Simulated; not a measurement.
# Pb4W4, RPBE with spin-orbit coupling: a self-consistent calculation at fixed positions

Program: an electronic-structure code (development build), plane waves with its own PAW datasets. The cell is a known structure type with other elements put in, at an estimated volume. It was generated, and needn't be a real material.

## Input

Lengths are in Å, energies in eV and positions fractional. Keys for the starting density, mixing and convergence are left out.

```yaml
crystal:
  lattice:
    - [6.22568193, 0.0, 0.0]
    - [0.0, 5.80025527, 0.0]
    - [0.0, 0.0, 5.02102877]
  atoms:
    - { symbol: Pb, position: [0.2297, 0.9884, 0.25] }
    - { symbol: Pb, position: [0.7703, 0.0116, 0.75] }
    - { symbol: Pb, position: [0.2297, 0.5116, 0.75] }
    - { symbol: Pb, position: [0.7703, 0.4884, 0.25] }
    - { symbol: W, position: [0.8653, 0.0917, 0.25], spin: 1, spin_axis: [1.0, 0.0, 0.0] }
    - { symbol: W, position: [0.1347, 0.9083, 0.75], spin: 1, spin_axis: [1.0, 0.0, 0.0] }
    - { symbol: W, position: [0.8653, 0.4083, 0.75], spin: 1, spin_axis: [1.0, 0.0, 0.0] }
    - { symbol: W, position: [0.1347, 0.5917, 0.25], spin: 1, spin_axis: [1.0, 0.0, 0.0] }
kpoints:
  mp_grid: { grid: [3, 3, 4], shift: [0.0, 0.0, 0.5] }
magnetization:
  noncollinear: true
  spin_orbit: true
scf:
  occupations: { method: fermi_dirac }
hamiltonian:
  pseudopotentials: { kind: paw_fr }
  xc: rpbe
basis:
  ecutwfc: 420
```

## Result

- Free energy: -89505.3451 eV per cell, -11188.1681 eV per atom (its zero depends on the PAW datasets)
- Energy extrapolated to zero smearing: -89505.2297 eV per cell
- Valence electrons: 112
- k-points at the start of the run: 8
- Spin: spinor wavefunctions
- Total spin moment of the cell: about (0.1, 0.0, 0.0) μB

Electrons near each atom are the smooth valence density's integral over a sphere (radii in Å: Pb 1.40, W 1.40). The spheres may overlap, only waves up to 11 Å⁻¹ are summed, and the values aren't ionic charges. The spin moments are the program's own, under a smooth weight round each atom that overlaps its neighbours', so an atom can show some of a neighbour's spin and they needn't add up to the total.

| Atom | Electrons | Spin moment (x, y, z), μB |
|---|---|---|
| Pb 1 | 12.84 | 0.00, 0.00, 0.00 |
| Pb 2 | 12.84 | 0.00, 0.00, 0.00 |
| Pb 3 | 12.84 | 0.00, 0.00, 0.00 |
| Pb 4 | 12.84 | 0.00, 0.00, 0.00 |
| W 5 | 12.86 | 0.01, 0.01, 0.00 |
| W 6 | 12.86 | 0.01, 0.01, 0.00 |
| W 7 | 12.86 | 0.01, -0.01, 0.00 |
| W 8 | 12.86 | 0.01, -0.01, 0.00 |

Long-wave Fourier components of the smooth valence density, as its integral over the cell times exp(-iG·r), in electrons:

| h k l | d, Å | Re | Im |
|---|---|---|---|
| 1 0 0 | 6.226 | 37.6 | 0.00 |
| 1 1 0 | 4.244 | 19.2 | 0.00 |
| 1 -1 0 | 4.244 | -19.2 | 0.00 |
| 1 1 1 | 3.241 | -12.1 | 0.00 |
| 1 1 -1 | 3.241 | 12.1 | 0.00 |
| 1 -1 1 | 3.241 | -12.1 | 0.00 |
| 1 -1 -1 | 3.241 | 12.1 | 0.00 |
| 2 0 0 | 3.113 | -33.5 | 0.00 |
| 0 2 0 | 2.900 | 39.8 | 0.00 |
| 2 1 0 | 2.743 | 14.8 | 0.00 |
| 2 -1 0 | 2.743 | -14.8 | 0.00 |
| 1 2 0 | 2.629 | 9.99 | 0.00 |
| 1 -2 0 | 2.629 | 9.99 | 0.00 |
| 0 2 1 | 2.511 | -17.8 | 0.00 |

This state isn't known to be the ground state.
